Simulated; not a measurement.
# Sb2Na2Ti2O, PBE +U: a self-consistent calculation at fixed positions

Program: an electronic-structure code (development build), plane waves with its own PAW datasets. The cell is strained, with displaced atoms. It was generated, and needn't be a real material.

## Input

Lengths are in Å, energies in eV and positions fractional. Keys for the starting density, mixing and convergence are left out.

```yaml
crystal:
  lattice:
    - [0.078325, 4.127669, 0.060732]
    - [4.104268, 0.078325, -0.016368]
    - [2.123929, 1.981917, -8.43559]
  atoms:
    - { symbol: Sb, position: [0.145138, 0.135228, 0.749991], spin: 1.33 }
    - { symbol: Sb, position: [0.887585, 0.897314, 0.238722], spin: 1.33 }
    - { symbol: Na, position: [0.32021, 0.31327, 0.362528], spin: 1.33 }
    - { symbol: Na, position: [0.697941, 0.687446, 0.623684], spin: 1.33 }
    - { symbol: Ti, position: [0.473435, 0.998195, 0.99499], spin: 1.33 }
    - { symbol: Ti, position: [0.988186, 0.511816, 0.997301], spin: 1.33 }
    - { symbol: O, position: [0.495794, 0.496811, 0.99812], spin: 1.33 }
kpoints:
  mp_grid: { grid: [5, 5, 2], shift: [0.0, 0.0, 0.0] }
magnetization:
  spin_polarized: true
scf:
  occupations: { method: fermi_dirac }
  lower_state_search: "off"
hamiltonian:
  pseudopotentials: { kind: paw }
  xc: pbe
  hubbard:
    projectors: all-electron-ortho-atomic
    sites: [{ species: Ti, l: d, u_eff: 2.61 }]
basis:
  ecutwfc: 420
```

## Result

- Free energy: -21509.0138 eV per cell, -3072.7163 eV per atom (its zero depends on the PAW datasets)
- Valence electrons: 78
- Spin: collinear
- Total spin moment of the cell: about 2.1 μB

Electrons near each atom are the smooth valence density's integral over a sphere (radii in Å: Sb 1.40, Na 1.40, Ti 1.40, O 0.95). The spheres may overlap, only waves up to 11 Å⁻¹ are summed, and the values aren't ionic charges. The spin moments are the program's own, from other spheres that don't overlap.

| Atom | Electrons | Spin moment, μB |
|---|---|---|
| Sb 1 | 13.28 | -0.08 |
| Sb 2 | 13.29 | -0.08 |
| Na 3 | 8.31 | -0.01 |
| Na 4 | 8.30 | -0.01 |
| Ti 5 | 11.07 | 0.74 |
| Ti 6 | 11.04 | 0.76 |
| O 7 | 5.76 | -0.04 |

Long-wave Fourier components of the smooth valence density, as its integral over the cell times exp(-iG·r), in electrons:

| h k l | d, Å | Re | Im |
|---|---|---|---|
| 0 0 1 | 8.455 | 17.4 | 0.14 |
| 0 0 2 | 4.227 | -0.39 | -0.70 |
| 1 0 0 | 4.034 | 4.68 | -2.21 |
| 0 1 1 | 3.994 | 4.34 | -0.56 |
| 1 0 1 | 3.980 | 5.21 | -2.16 |
| 0 1 0 | 3.978 | 5.29 | -0.97 |
| 1 0 -1 | 3.376 | -5.29 | -0.12 |
| 0 1 2 | 3.330 | -4.86 | 2.22 |
| 0 1 -1 | 3.303 | -4.15 | 1.65 |
| 1 0 2 | 3.283 | -3.56 | -0.41 |
| 1 1 1 | 2.966 | 20.8 | -4.59 |
| 1 -1 0 | 2.854 | 20.5 | -2.83 |
| 0 0 3 | 2.818 | 26.3 | 2.27 |
| 1 1 0 | 2.811 | -18.4 | -0.55 |

This state isn't known to be the ground state.
